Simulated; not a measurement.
# S7P2Hg2, PBE: a self-consistent calculation at fixed positions

Program: an electronic-structure code (development build), plane waves with its own PAW datasets. The cell is strained, with displaced atoms. It was generated, and needn't be a real material.

## Input

Lengths are in Å, energies in eV and positions fractional. Keys for the starting density, mixing and convergence are left out.

```yaml
crystal:
  lattice:
    - [0.032656, 5.518342, -0.059817]
    - [5.300264, -2.728664, 0.068821]
    - [1.842125, 0.091953, -7.664392]
  atoms:
    - { symbol: S, position: [0.83099, 0.080113, 0.785304] }
    - { symbol: S, position: [0.689113, 0.93292, 0.25314] }
    - { symbol: S, position: [0.629784, 0.500474, 0.650599] }
    - { symbol: S, position: [0.102944, 0.508085, 0.362629] }
    - { symbol: P, position: [0.991188, 0.887908, 0.684787] }
    - { symbol: P, position: [0.104128, 0.159996, 0.296053] }
    - { symbol: Hg, position: [0.144962, 0.400782, 0.830652] }
    - { symbol: Hg, position: [0.832604, 0.636979, 0.175913] }
    - { symbol: S, position: [0.10422, 0.738, 0.882709] }
    - { symbol: S, position: [0.33007, 0.227677, 0.105587] }
    - { symbol: S, position: [0.174387, 0.991262, 0.492554] }
kpoints:
  mp_grid: { grid: [4, 4, 3], shift: [0.5, 0.5, 0.0] }
magnetization:
  spin_polarized: false
scf:
  occupations: { method: fermi_dirac }
  lower_state_search: "off"
hamiltonian:
  pseudopotentials: { kind: paw }
  xc: pbe
basis:
  ecutwfc: 420
```

## Result

- Free energy: -35444.6998 eV per cell, -3222.2454 eV per atom (its zero depends on the PAW datasets)
- Energy extrapolated to zero smearing: -35444.6983 eV per cell
- Valence electrons: 92
- k-points at the start of the run: 24
- Spin: not polarised

Electrons near each atom are the smooth valence density's integral over a sphere (radii in Å: S 1.32, P 1.39, Hg 1.40). The spheres may overlap, only waves up to 11 Å⁻¹ are summed, and the values aren't ionic charges.

| Atom | Electrons |
|---|---|
| S 1 | 6.03 |
| S 2 | 5.38 |
| S 3 | 5.20 |
| S 4 | 5.33 |
| P 5 | 6.53 |
| P 6 | 6.19 |
| Hg 7 | 19.13 |
| Hg 8 | 18.68 |
| S 9 | 5.86 |
| S 10 | 5.77 |
| S 11 | 6.46 |

Long-wave Fourier components of the smooth valence density, as the integral over the cell of the density times exp(-iG·r), in electrons:

| h k l | d, Å | Re | Im |
|---|---|---|---|
| 0 0 1 | 7.676 | 11.6 | -0.30 |
| 0 1 0 | 5.178 | -16.3 | 2.46 |
| 1 0 0 | 4.882 | 28.2 | -2.15 |
| 1 -1 0 | 4.856 | 12.5 | -1.61 |
| 0 1 1 | 4.830 | 2.90 | -3.00 |
| 1 0 1 | 4.377 | 21.8 | 3.82 |
| 1 -1 -1 | 4.276 | 19.4 | 6.71 |
| 1 -1 1 | 3.951 | -19.0 | -2.89 |
| 1 0 -1 | 3.903 | -10.6 | -3.64 |
| 0 1 -1 | 3.903 | -22.1 | 2.41 |
| 0 0 2 | 3.838 | -24.2 | 2.34 |
| 0 1 2 | 3.484 | 20.0 | -3.66 |
| 1 0 2 | 3.221 | 11.2 | 0.41 |
| 1 -1 -2 | 3.148 | 22.3 | 4.76 |

This state isn't known to be the ground state.
